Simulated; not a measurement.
# Y2P2O8, r2SCAN: a self-consistent calculation at fixed positions

Program: an electronic-structure code (development build), plane waves with its own PAW datasets. The cell is strained, with displaced atoms. It was generated, and needn't be a real material.

## Input

Lengths are in Å, energies in eV and positions fractional. Keys for the starting density, mixing and convergence are left out.

```yaml
crystal:
  lattice:
    - [-3.342028, 3.337719, 3.206748]
    - [3.350559, -3.297428, 3.171449]
    - [3.499534, 3.454934, -3.161967]
  atoms:
    - { symbol: "Y", position: [0.983189, 0.954154, 0.987051] }
    - { symbol: "Y", position: [0.777445, 0.241235, 0.517502] }
    - { symbol: P, position: [0.494931, 0.487868, 0.018829] }
    - { symbol: P, position: [0.269771, 0.785598, 0.50032] }
    - { symbol: O, position: [0.44529, 0.306846, 0.176405] }
    - { symbol: O, position: [0.028529, 0.378277, 0.339625] }
    - { symbol: O, position: [0.163562, 0.330171, 0.834288] }
    - { symbol: O, position: [0.117307, 0.734345, 0.73078] }
    - { symbol: O, position: [0.242066, 0.909449, 0.346758] }
    - { symbol: O, position: [0.684767, 0.537426, 0.821788] }
    - { symbol: O, position: [0.659305, 0.958631, 0.684495] }
    - { symbol: O, position: [0.735703, 0.949013, 0.198504] }
kpoints:
  mp_grid: { grid: [4, 4, 4], shift: [0.5, 0.5, 0.5] }
magnetization:
  spin_polarized: false
scf:
  occupations: { method: fermi_dirac }
  lower_state_search: "off"
hamiltonian:
  pseudopotentials: { kind: paw }
  xc: r2scan
basis:
  ecutwfc: 500
```

## Result

- Free energy: -13792.2139 eV per cell, -1149.3512 eV per atom (its zero depends on the PAW datasets)
- Energy extrapolated to zero smearing: -13792.2139 eV per cell
- Valence electrons: 80
- k-points at the start of the run: 32
- Spin: not polarised

Electrons near each atom are the smooth valence density's integral over a sphere (radii in Å: Y 1.40, P 1.39, O 0.95). The spheres may overlap, only waves up to 11 Å⁻¹ are summed, and the values aren't ionic charges.

| Atom | Electrons |
|---|---|
| Y 1 | 9.33 |
| Y 2 | 9.44 |
| P 3 | 6.86 |
| P 4 | 7.77 |
| O 5 | 5.86 |
| O 6 | 5.69 |
| O 7 | 5.92 |
| O 8 | 5.72 |
| O 9 | 6.21 |
| O 10 | 5.76 |
| O 11 | 5.79 |
| O 12 | 5.71 |

Long-wave Fourier components of the smooth valence density, as its integral over the cell times exp(-iG·r), in electrons:

| h k l | d, Å | Re | Im |
|---|---|---|---|
| 0 0 1 | 4.934 | 0.44 | 2.12 |
| 1 -1 0 | 4.712 | -0.80 | 2.81 |
| 1 0 0 | 4.678 | 7.47 | 3.88 |
| 0 1 0 | 4.671 | 6.16 | -3.79 |
| 1 0 -1 | 4.661 | 3.10 | -4.12 |
| 0 1 -1 | 4.618 | 4.90 | 7.60 |
| 1 -1 -1 | 3.422 | 23.9 | -3.13 |
| 1 -1 1 | 3.393 | 23.3 | -3.26 |
| 1 1 -1 | 3.189 | -1.87 | 6.75 |
| 0 1 1 | 2.807 | -6.77 | -3.11 |
| 1 0 1 | 2.800 | -3.25 | 1.50 |
| 1 0 -2 | 2.790 | -5.71 | -6.99 |
| 0 1 -2 | 2.773 | 1.92 | 3.43 |
| 2 -1 -1 | 2.719 | 2.78 | -7.29 |

This state isn't known to be the ground state.
